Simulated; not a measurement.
# Ir8Te4Cd2Cr2F12, PBE +U: a self-consistent calculation at fixed positions

Program: an electronic-structure code (development build), plane waves with its own PAW datasets. The cell is a stack of two films. It was generated, and needn't be a real material.

## Input

Lengths are in Å, energies in eV and positions fractional. Keys for the starting density, mixing and convergence are left out.

```yaml
crystal:
  lattice:
    - [5.467817, -0.01693, 0.017145]
    - [-2.718503, -4.889879, 0.031862]
    - [0.05917, -0.153355, 18.77319]
  atoms:
    - { symbol: Ir, position: [0.344267, 0.777554, 0.20385] }
    - { symbol: Ir, position: [0.671868, 0.441307, 0.457343] }
    - { symbol: Ir, position: [0.837454, 0.279294, 0.20593] }
    - { symbol: Ir, position: [0.179848, 0.943447, 0.45592] }
    - { symbol: Ir, position: [0.675907, 0.939867, 0.079092] }
    - { symbol: Ir, position: [0.016442, 0.613064, 0.329953] }
    - { symbol: Ir, position: [0.844891, 0.779611, 0.2049] }
    - { symbol: Ir, position: [0.170253, 0.436842, 0.456682] }
    - { symbol: Te, position: [0.01177, 0.615499, 0.046659] }
    - { symbol: Te, position: [0.346702, 0.280468, 0.297845] }
    - { symbol: Te, position: [0.347298, 0.281588, 0.110418] }
    - { symbol: Te, position: [0.679214, 0.940263, 0.360743] }
    - { symbol: Cd, position: [0.301487, 0.675215, 0.729098] }
    - { symbol: Cd, position: [0.663014, 0.401845, 0.954409] }
    - { symbol: Cr, position: [0.62296, 0.315511, 0.619596] }
    - { symbol: Cr, position: [0.984415, 0.045823, 0.843242] }
    - { symbol: F, position: [0.713114, 0.184837, 0.535874] }
    - { symbol: F, position: [0.080484, 0.926847, 0.760353] }
    - { symbol: F, position: [0.628973, 0.036967, 0.666682] }
    - { symbol: F, position: [0.994434, 0.754858, 0.891845] }
    - { symbol: F, position: [0.230703, 0.116191, 0.601039] }
    - { symbol: F, position: [0.586503, 0.835976, 0.827372] }
    - { symbol: F, position: [0.531966, 0.434201, 0.701295] }
    - { symbol: F, position: [0.89453, 0.161906, 0.925091] }
    - { symbol: F, position: [0.614481, 0.604983, 0.568874] }
    - { symbol: F, position: [0.984732, 0.333644, 0.793238] }
    - { symbol: F, position: [0.028494, 0.520214, 0.636524] }
    - { symbol: F, position: [0.386847, 0.256999, 0.861313] }
kpoints:
  mp_grid: { grid: [4, 4, 1], shift: [0.0, 0.0, 0.5] }
magnetization:
  spin_polarized: false
scf:
  occupations: { method: fermi_dirac, width: 0.0784 }
  lower_state_search: "off"
hamiltonian:
  pseudopotentials: { kind: paw }
  xc: pbe
  hubbard:
    projectors: all-electron-ortho-atomic
    sites: [{ species: Cr, l: d, u_eff: 1.29 }]
basis:
  ecutwfc: 420
```

## Result

- Free energy: -156349.4723 eV per cell, -5583.9097 eV per atom (its zero depends on the PAW datasets)
- Energy extrapolated to zero smearing: -156348.9984 eV per cell
- Valence electrons: 352
- k-points at the start of the run: 10
- Spin: not polarised

Electrons near each atom are the smooth valence density's integral over a sphere (radii in Å: Ir 1.40, Te 1.40, Cd 1.40, Cr 1.40, F 0.96). The spheres may overlap, only waves up to 11 Å⁻¹ are summed, and the values aren't ionic charges.

| Atom | Electrons |
|---|---|
| Ir 1 | 15.73 |
| Ir 2 | 15.68 |
| Ir 3 | 15.68 |
| Ir 4 | 15.56 |
| Ir 5 | 15.55 |
| Ir 6 | 15.64 |
| Ir 7 | 15.72 |
| Ir 8 | 15.60 |
| Te 9 | 14.02 |
| Te 10 | 13.73 |
| Te 11 | 13.79 |
| Te 12 | 13.73 |
| Cd 13 | 18.51 |
| Cd 14 | 18.76 |
| Cr 15 | 14.60 |
| Cr 16 | 14.51 |
| F 17 | 6.68 |
| F 18 | 6.68 |
| F 19 | 6.71 |
| F 20 | 6.70 |
| F 21 | 6.61 |
| F 22 | 6.67 |
| F 23 | 6.69 |
| F 24 | 6.71 |
| F 25 | 6.65 |
| F 26 | 6.70 |
| F 27 | 6.67 |
| F 28 | 6.67 |

Eigenvalues of the Hubbard occupation matrices (for one spin):

- Cr 15 3d: 0.29 0.31 0.39 0.49 0.59
- Cr 16 3d: 0.27 0.30 0.40 0.48 0.60

Long-wave Fourier components of the smooth valence density, as its integral over the cell times exp(-iG·r), in electrons:

| h k l | d, Å | Re | Im |
|---|---|---|---|
| 0 0 1 | 18.771 | -8.55 | -20.7 |
| 0 0 2 | 9.386 | -15.5 | 1.33 |
| 0 0 3 | 6.257 | -16.6 | -8.55 |
| 0 1 0 | 4.898 | -19.8 | -10.2 |
| 1 0 0 | 4.787 | 5.82 | 17.1 |
| 1 -1 0 | 4.762 | -15.3 | -20.7 |
| 0 1 1 | 4.758 | 25.4 | 6.48 |
| 0 1 -1 | 4.720 | 1.35 | 7.24 |
| 0 0 4 | 4.693 | -4.07 | 21.4 |
| 1 0 1 | 4.653 | 18.4 | 12.7 |
| 1 0 -1 | 4.623 | 5.23 | 26.0 |
| 1 -1 -1 | 4.618 | 9.66 | 3.72 |
| 1 -1 1 | 4.613 | 7.12 | 12.9 |
| 0 1 2 | 4.372 | -16.1 | -20.9 |

This state isn't known to be the ground state.
